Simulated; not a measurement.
# Lu2S4Rb, r2SCAN: a self-consistent calculation at fixed positions

Program: an electronic-structure code (development build), plane waves with its own PAW datasets. The cell is a crystal's, with a point defect. It was generated, and needn't be a real material.

## Input

Lengths are in Å, energies in eV and positions fractional. Keys for the starting density, mixing and convergence are left out.

```yaml
crystal:
  lattice:
    - [6.134106, 3.421486, 0.046467]
    - [-2.024011, 3.385647, -0.002175]
    - [0.036046, -2.241078, 7.593066]
  atoms:
    - { symbol: Lu, position: [0.240249, 0.751293, 0.50228] }
    - { symbol: Lu, position: [0.74501, 0.222499, 0.502924] }
    - { symbol: S, position: [0.114627, 0.342603, 0.685024] }
    - { symbol: S, position: [0.612287, 0.878446, 0.702403] }
    - { symbol: S, position: [0.358032, 0.177564, 0.295517] }
    - { symbol: S, position: [0.89211, 0.630419, 0.31161] }
    - { symbol: Rb, position: [0.004798, 0.02144, 0.020814] }
kpoints:
  mp_grid: { grid: [3, 5, 3], shift: [0.0, 0.5, 0.5] }
magnetization:
  spin_polarized: false
scf:
  occupations: { method: fermi_dirac }
  lower_state_search: "off"
hamiltonian:
  pseudopotentials: { kind: paw }
  xc: r2scan
basis:
  ecutwfc: 500
```

## Result

- Free energy: -36401.3698 eV per cell, -5200.1957 eV per atom (its zero depends on the PAW datasets)
- Energy extrapolated to zero smearing: -36401.2851 eV per cell
- Valence electrons: 83
- k-points at the start of the run: 23
- Spin: not polarised

Electrons near each atom are the smooth valence density's integral over a sphere (radii in Å: Lu 1.40, S 1.32, Rb 1.40). The spheres may overlap, only waves up to 11 Å⁻¹ are summed, and the values aren't ionic charges.

| Atom | Electrons |
|---|---|
| Lu 1 | 22.82 |
| Lu 2 | 22.74 |
| S 3 | 5.38 |
| S 4 | 5.30 |
| S 5 | 5.28 |
| S 6 | 5.38 |
| Rb 7 | 7.49 |

Long-wave Fourier components of the smooth valence density, as its integral over the cell times exp(-iG·r), in electrons:

| h k l | d, Å | Re | Im |
|---|---|---|---|
| 0 0 1 | 7.599 | -45.8 | -0.32 |
| 1 0 0 | 6.952 | 8.85 | -1.07 |
| 1 0 -1 | 5.527 | 6.10 | 1.71 |
| 1 0 1 | 4.807 | 3.76 | -1.49 |
| 0 1 -1 | 3.817 | 2.62 | -1.50 |
| 0 1 0 | 3.816 | 8.52 | -1.57 |
| 0 0 2 | 3.800 | 32.4 | -2.83 |
| 1 0 -2 | 3.549 | 5.91 | 1.26 |
| 2 0 0 | 3.476 | -30.8 | -3.80 |
| 1 -1 0 | 3.439 | -30.3 | 2.12 |
| 1 1 -1 | 3.355 | -28.8 | -5.45 |
| 2 0 -1 | 3.342 | 28.8 | 3.55 |
| 1 -1 1 | 3.337 | 28.9 | -3.17 |
| 1 1 0 | 3.258 | 28.1 | 3.97 |

This state isn't known to be the ground state.
